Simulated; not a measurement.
# Cu2Sc2Sn2, PBE: a self-consistent calculation at fixed positions

Program: an electronic-structure code (development build), plane waves with its own PAW datasets. The cell is disordered. It was generated, and needn't be a real material.

## Input

Lengths are in Å, energies in eV and positions fractional. Keys for the starting density, mixing and convergence are left out.

```yaml
crystal:
  lattice:
    - [4.762035, 0.531321, -0.339314]
    - [-0.112697, 5.075521, 0.072606]
    - [-0.776212, 0.597406, 5.603403]
  atoms:
    - { symbol: Cu, position: [0.367932, 0.587726, 0.48055] }
    - { symbol: Cu, position: [0.864383, 0.287816, 0.611274] }
    - { symbol: Sc, position: [0.204813, 0.134198, 0.280682] }
    - { symbol: Sc, position: [0.216919, 0.770397, 0.892265] }
    - { symbol: Sn, position: [0.769692, 0.767446, 0.258872] }
    - { symbol: Sn, position: [0.624381, 0.285581, 0.997934] }
kpoints:
  mp_grid: { grid: [4, 4, 3], shift: [0.5, 0.5, 0.5] }
magnetization:
  spin_polarized: false
scf:
  occupations: { method: fermi_dirac }
  lower_state_search: "off"
hamiltonian:
  pseudopotentials: { kind: paw }
  xc: pbe
basis:
  ecutwfc: 420
```

## Result

- Free energy: -29570.2094 eV per cell, -4928.3682 eV per atom (its zero depends on the PAW datasets)
- Energy extrapolated to zero smearing: -29570.1257 eV per cell
- Valence electrons: 88
- k-points at the start of the run: 24
- Spin: not polarised

Electrons near each atom are the smooth valence density's integral over a sphere (radii in Å: Cu 1.40, Sc 1.40, Sn 1.40). The spheres may overlap, only waves up to 11 Å⁻¹ are summed, and the values aren't ionic charges.

| Atom | Electrons |
|---|---|
| Cu 1 | 18.43 |
| Cu 2 | 18.32 |
| Sc 3 | 9.53 |
| Sc 4 | 9.38 |
| Sn 5 | 12.32 |
| Sn 6 | 12.37 |

Long-wave Fourier components of the smooth valence density, as the integral over the cell of the density times exp(-iG·r), in electrons:

| h k l | d, Å | Re | Im |
|---|---|---|---|
| 0 0 1 | 5.524 | -14.4 | -5.61 |
| 0 1 0 | 5.006 | -13.0 | -5.40 |
| 1 0 0 | 4.682 | -2.60 | 2.43 |
| 0 1 1 | 4.004 | 24.9 | -6.06 |
| 1 0 -1 | 4.002 | -1.70 | -1.14 |
| 1 1 0 | 3.633 | 26.4 | -6.92 |
| 0 1 -1 | 3.472 | 3.15 | 6.29 |
| 1 0 1 | 3.256 | -5.46 | 9.55 |
| 1 -1 0 | 3.240 | -6.59 | 9.30 |
| 1 -1 -1 | 3.135 | 0.62 | -1.16 |
| 1 1 -1 | 3.118 | -11.9 | -8.32 |
| 1 1 1 | 2.959 | -3.08 | 29.3 |
| 0 0 2 | 2.762 | 11.9 | -1.65 |
| 1 0 -2 | 2.628 | -33.4 | 3.12 |

This state isn't known to be the ground state.
